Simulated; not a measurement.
# Be4O4, PBE: a self-consistent calculation at fixed positions

Program: an electronic-structure code (development build), plane waves with its own PAW datasets. The cell is strained, with displaced atoms. It was generated, and needn't be a real material.

## Input

Lengths are in Å, energies in eV and positions fractional. Keys for the starting density, mixing and convergence are left out.

```yaml
crystal:
  lattice:
    - [3.968981, 2.281041, -0.015443]
    - [-1.298248, 2.23818, 0.012272]
    - [2.611123, 0.031444, 4.306691]
  atoms:
    - { symbol: Be, position: [0.179251, 0.495595, 0.997044] }
    - { symbol: Be, position: [0.667963, 0.015855, 0.018251] }
    - { symbol: Be, position: [0.077258, 0.2187, 0.49777] }
    - { symbol: Be, position: [0.588603, 0.750818, 0.498277] }
    - { symbol: O, position: [0.477165, 0.177321, 0.379007] }
    - { symbol: O, position: [0.984544, 0.688178, 0.385485] }
    - { symbol: O, position: [0.387728, 0.918936, 0.888524] }
    - { symbol: O, position: [0.899409, 0.422085, 0.882551] }
kpoints:
  mp_grid: { grid: [5, 7, 4], shift: [0.0, 0.5, 0.5] }
magnetization:
  spin_polarized: false
scf:
  occupations: { method: cold, width: 0.0344 }
  lower_state_search: "off"
hamiltonian:
  pseudopotentials: { kind: paw }
  xc: pbe
basis:
  ecutwfc: 420
```

## Result

- Free energy: -2652.1258 eV per cell, -331.5157 eV per atom (its zero depends on the PAW datasets)
- Energy extrapolated to zero smearing: -2652.1258 eV per cell
- Valence electrons: 32
- k-points at the start of the run: 70
- Spin: not polarised

Electrons near each atom are the smooth valence density's integral over a sphere (radii in Å: Be 1.31, O 0.95). The spheres may overlap, only waves up to 11 Å⁻¹ are summed, and the values aren't ionic charges.

| Atom | Electrons |
|---|---|
| Be 1 | 5.27 |
| Be 2 | 5.04 |
| Be 3 | 5.28 |
| Be 4 | 4.78 |
| O 5 | 6.02 |
| O 6 | 6.02 |
| O 7 | 6.00 |
| O 8 | 5.99 |

Long-wave Fourier components of the smooth valence density, as the integral over the cell of the density times exp(-iG·r), in electrons:

| h k l | d, Å | Re | Im |
|---|---|---|---|
| 0 0 1 | 4.320 | 0.17 | -0.27 |
| 1 0 0 | 4.056 | 0.26 | -0.52 |
| 1 0 1 | 4.034 | -0.14 | 0.24 |
| 0 1 0 | 2.485 | 0.29 | 0.16 |
| 0 1 -1 | 2.472 | -0.12 | 0.26 |
| 1 0 -1 | 2.445 | -0.09 | -0.48 |
| 1 0 2 | 2.430 | 0.58 | 0.04 |
| 2 0 1 | 2.289 | -8.11 | 0.41 |
| 1 -1 1 | 2.256 | -8.12 | 1.00 |
| 1 1 0 | 2.249 | -6.89 | -0.45 |
| 0 0 2 | 2.160 | 2.30 | 13.7 |
| 2 0 0 | 2.028 | 7.60 | 7.22 |
| 2 0 2 | 2.017 | -6.84 | 8.06 |
| 1 -1 0 | 2.009 | -8.02 | -6.62 |

This state isn't known to be the ground state.
